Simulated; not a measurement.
# Ni2F4, a composed functional: a self-consistent calculation at fixed positions

Program: an electronic-structure code (development build), plane waves with its own PAW datasets. The cell is a known structure type with other elements put in, then strained and with its atoms displaced. It was generated, and needn't be a real material.

## Input

Lengths are in Å, energies in eV and positions fractional. Keys for the starting density, mixing and convergence are left out.

```yaml
crystal:
  lattice:
    - [4.644065, -0.00559, 0.001961]
    - [-0.00559, 4.644934, -0.007803]
    - [0.001375, -0.00547, 3.253226]
  atoms:
    - { symbol: Ni, position: [0.995387, 0.988464, 0.02076] }
    - { symbol: Ni, position: [0.50156, 0.527701, 0.513551] }
    - { symbol: F, position: [0.325682, 0.289383, 0.018454] }
    - { symbol: F, position: [0.209923, 0.815204, 0.457813] }
    - { symbol: F, position: [0.621853, 0.694646, 0.019503] }
    - { symbol: F, position: [0.809288, 0.187485, 0.47341] }
kpoints:
  mp_grid: { grid: [4, 4, 6], shift: [0.5, 0.5, 0.5] }
magnetization:
  spin_polarized: false
scf:
  occupations: { method: fermi_dirac }
  lower_state_search: "off"
hamiltonian:
  pseudopotentials: { kind: paw }
  xc: { exchange: b88, correlation: pbe }
basis:
  ecutwfc: 420
```

## Result

- Free energy: -14931.9390 eV per cell, -2488.6565 eV per atom (its zero depends on the PAW datasets)
- Energy extrapolated to zero smearing: -14931.8427 eV per cell
- Valence electrons: 64
- k-points at the start of the run: 48
- Spin: not polarised

Electrons near each atom are the smooth valence density's integral over a sphere (radii in Å: Ni 1.38, F 0.96). The spheres may overlap, only waves up to 11 Å⁻¹ are summed, and the values aren't ionic charges.

| Atom | Electrons |
|---|---|
| Ni 1 | 17.42 |
| Ni 2 | 17.80 |
| F 3 | 6.67 |
| F 4 | 6.71 |
| F 5 | 6.73 |
| F 6 | 6.68 |

Long-wave Fourier components of the smooth valence density, as its integral over the cell times exp(-iG·r), in electrons:

| h k l | d, Å | Re | Im |
|---|---|---|---|
| 0 1 0 | 4.645 | 1.46 | 3.53 |
| 1 0 0 | 4.644 | -3.59 | -0.90 |
| 1 -1 0 | 3.288 | 29.8 | 3.36 |
| 1 1 0 | 3.280 | 32.3 | -3.34 |
| 0 0 1 | 3.253 | 0.13 | -4.43 |
| 0 1 -1 | 2.669 | 17.9 | 1.91 |
| 1 0 1 | 2.666 | 15.7 | -3.35 |
| 1 0 -1 | 2.663 | 16.8 | 1.99 |
| 0 1 1 | 2.660 | 18.6 | -4.53 |
| 0 2 0 | 2.322 | 8.75 | -2.98 |
| 2 0 0 | 2.322 | 13.6 | 0.48 |
| 1 -1 1 | 2.316 | 15.0 | -1.91 |
| 1 1 -1 | 2.312 | -14.0 | 4.64 |
| 1 -1 -1 | 2.309 | 15.6 | -1.81 |

This state isn't known to be the ground state.
